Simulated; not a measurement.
# Li7Cl8, r2SCAN: a self-consistent calculation at fixed positions

Program: an electronic-structure code (development build), plane waves with its own PAW datasets. The cell is a crystal's, with a point defect. It was generated, and needn't be a real material.

## Input

Lengths are in Å, energies in eV and positions fractional. Keys for the starting density, mixing and convergence are left out.

```yaml
crystal:
  lattice:
    - [0.0, 5.15744383, 5.15744383]
    - [5.15744383, 0.0, 5.15744383]
    - [5.15744383, 5.15744383, 0.0]
  atoms:
    - { symbol: Li, position: [0.0, 0.0, 0.5] }
    - { symbol: Li, position: [0.0, 0.5, 0.0] }
    - { symbol: Li, position: [0.0, 0.5, 0.5] }
    - { symbol: Li, position: [0.5, 0.0, 0.0] }
    - { symbol: Li, position: [0.5, 0.0, 0.5] }
    - { symbol: Li, position: [0.5, 0.5, 0.0] }
    - { symbol: Li, position: [0.5, 0.5, 0.5] }
    - { symbol: Cl, position: [0.25, 0.25, 0.25] }
    - { symbol: Cl, position: [0.25, 0.25, 0.75], spin: 0.1667 }
    - { symbol: Cl, position: [0.25, 0.75, 0.25], spin: 0.1667 }
    - { symbol: Cl, position: [0.25, 0.75, 0.75], spin: 0.1667 }
    - { symbol: Cl, position: [0.75, 0.25, 0.25], spin: 0.1667 }
    - { symbol: Cl, position: [0.75, 0.25, 0.75], spin: 0.1667 }
    - { symbol: Cl, position: [0.75, 0.75, 0.25], spin: 0.1667 }
    - { symbol: Cl, position: [0.75, 0.75, 0.75] }
kpoints:
  mp_grid: { grid: [3, 3, 3], shift: [0.0, 0.0, 0.0] }
magnetization:
  spin_polarized: true
scf:
  occupations: { method: fermi_dirac, width: 0.0148 }
hamiltonian:
  pseudopotentials: { kind: paw }
  xc: r2scan
basis:
  ecutwfc: 500
```

## Result

- Free energy: -10131.9020 eV per cell, -675.4601 eV per atom (its zero depends on the PAW datasets)
- Energy extrapolated to zero smearing: -10131.8963 eV per cell
- Valence electrons: 77
- k-points at the start of the run: 4
- Spin: collinear
- Total spin moment of the cell: about 1.0 μB

Electrons near each atom are the smooth valence density's integral over a sphere (radii in Å: Li 1.40, Cl 1.28). The spheres may overlap, only waves up to 11 Å⁻¹ are summed, and the values aren't ionic charges. The spin moments are the program's own, from other spheres that don't overlap.

| Atom | Electrons | Spin moment, μB |
|---|---|---|
| Li 1 | 2.60 | 0.00 |
| Li 2 | 2.60 | 0.00 |
| Li 3 | 2.60 | 0.00 |
| Li 4 | 2.60 | 0.00 |
| Li 5 | 2.60 | 0.00 |
| Li 6 | 2.60 | 0.00 |
| Li 7 | 2.63 | 0.00 |
| Cl 8 | 6.27 | 0.03 |
| Cl 9 | 6.21 | 0.13 |
| Cl 10 | 6.21 | 0.13 |
| Cl 11 | 6.21 | 0.13 |
| Cl 12 | 6.21 | 0.13 |
| Cl 13 | 6.21 | 0.13 |
| Cl 14 | 6.21 | 0.13 |
| Cl 15 | 6.27 | 0.03 |

Long-wave Fourier components of the smooth valence density, as its integral over the cell times exp(-iG·r), in electrons:

| h k l | d, Å | Re | Im |
|---|---|---|---|
| 0 0 1 | 5.955 | -2.42 | 0.00 |
| 0 1 0 | 5.955 | -2.42 | 0.00 |
| 1 0 0 | 5.955 | -2.42 | 0.00 |
| 1 1 1 | 5.955 | -2.42 | 0.00 |
| 0 1 1 | 5.157 | -2.27 | 0.00 |
| 1 0 1 | 5.157 | -2.27 | 0.00 |
| 1 1 0 | 5.157 | -2.27 | 0.00 |
| 0 1 -1 | 3.647 | -1.92 | 0.00 |
| 1 0 -1 | 3.647 | -1.92 | 0.00 |
| 1 1 2 | 3.647 | -1.92 | 0.00 |
| 1 2 1 | 3.647 | -1.92 | 0.00 |
| 1 -1 0 | 3.647 | -1.92 | 0.00 |
| 2 1 1 | 3.647 | -1.92 | 0.00 |
| 0 1 2 | 3.110 | -1.81 | 0.00 |

This state isn't known to be the ground state.
